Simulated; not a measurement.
# Ga4La2Ni5, a composed functional: a self-consistent calculation at fixed positions

Program: an electronic-structure code (development build), plane waves with its own PAW datasets. The cell is a known structure type with other elements put in, at an estimated volume. It was generated, and needn't be a real material.

## Input

Lengths are in Å, energies in eV and positions fractional. Keys for the starting density, mixing and convergence are left out.

```yaml
crystal:
  lattice:
    - [0.0, 5.709355, 0.0]
    - [5.416028, -2.854677, 0.0]
    - [1.083848, 2.854677, -6.14018]
  atoms:
    - { symbol: Ga, position: [0.381, 0.603, 0.841] }
    - { symbol: Ga, position: [0.619, 0.397, 0.159] }
    - { symbol: La, position: [0.0772, 0.8031, 0.6487] }
    - { symbol: La, position: [0.9228, 0.1969, 0.3513] }
    - { symbol: Ni, position: [0.4546, 0.2779, 0.8707] }
    - { symbol: Ni, position: [0.0474, 0.7221, 0.1293] }
    - { symbol: Ni, position: [0.5454, 0.7221, 0.1293] }
    - { symbol: Ni, position: [0.9526, 0.2779, 0.8707] }
    - { symbol: Ni, position: [0.5, 0.5, 0.5] }
    - { symbol: Ga, position: [0.459, 0.057, 0.139] }
    - { symbol: Ga, position: [0.541, 0.943, 0.861] }
kpoints:
  mp_grid: { grid: [4, 4, 3], shift: [0.0, 0.0, 0.5] }
magnetization:
  spin_polarized: false
scf:
  occupations: { method: cold, width: 0.0284 }
  lower_state_search: "off"
hamiltonian:
  pseudopotentials: { kind: paw }
  xc: { exchange: r2scan, correlation: pbe }
basis:
  ecutwfc: 500
```

## Result

- Free energy: -56905.9985 eV per cell, -5173.2726 eV per atom (its zero depends on the PAW datasets)
- Energy extrapolated to zero smearing: -56905.9987 eV per cell
- Valence electrons: 164
- k-points at the start of the run: 26
- Spin: not polarised

Electrons near each atom are the smooth valence density's integral over a sphere (radii in Å: Ga 1.40, La 1.40, Ni 1.38). The spheres may overlap, only waves up to 11 Å⁻¹ are summed, and the values aren't ionic charges.

| Atom | Electrons |
|---|---|
| Ga 1 | 13.25 |
| Ga 2 | 13.25 |
| La 3 | 8.10 |
| La 4 | 8.10 |
| Ni 5 | 17.80 |
| Ni 6 | 17.80 |
| Ni 7 | 17.80 |
| Ni 8 | 17.80 |
| Ni 9 | 17.50 |
| Ga 10 | 13.69 |
| Ga 11 | 13.69 |

Long-wave Fourier components of the smooth valence density, as its integral over the cell times exp(-iG·r), in electrons:

| h k l | d, Å | Re | Im |
|---|---|---|---|
| 0 0 1 | 6.140 | 47.3 | 0.00 |
| 0 1 0 | 5.334 | -19.7 | 0.00 |
| 1 0 1 | 4.798 | -0.61 | 0.00 |
| 1 -1 0 | 4.798 | -0.61 | 0.00 |
| 1 0 0 | 4.529 | -41.2 | 0.00 |
| 1 -1 1 | 4.529 | -41.2 | 0.00 |
| 0 1 1 | 4.425 | 27.7 | 0.00 |
| 0 1 -1 | 3.719 | -9.58 | 0.00 |
| 1 0 2 | 3.312 | -4.95 | 0.00 |
| 1 -1 -1 | 3.312 | -4.94 | 0.00 |
| 0 0 2 | 3.070 | -2.70 | 0.00 |
| 1 0 -1 | 3.056 | -18.9 | 0.00 |
| 1 -1 2 | 3.056 | -18.9 | 0.00 |
| 1 1 1 | 3.037 | -23.3 | 0.00 |

This state isn't known to be the ground state.
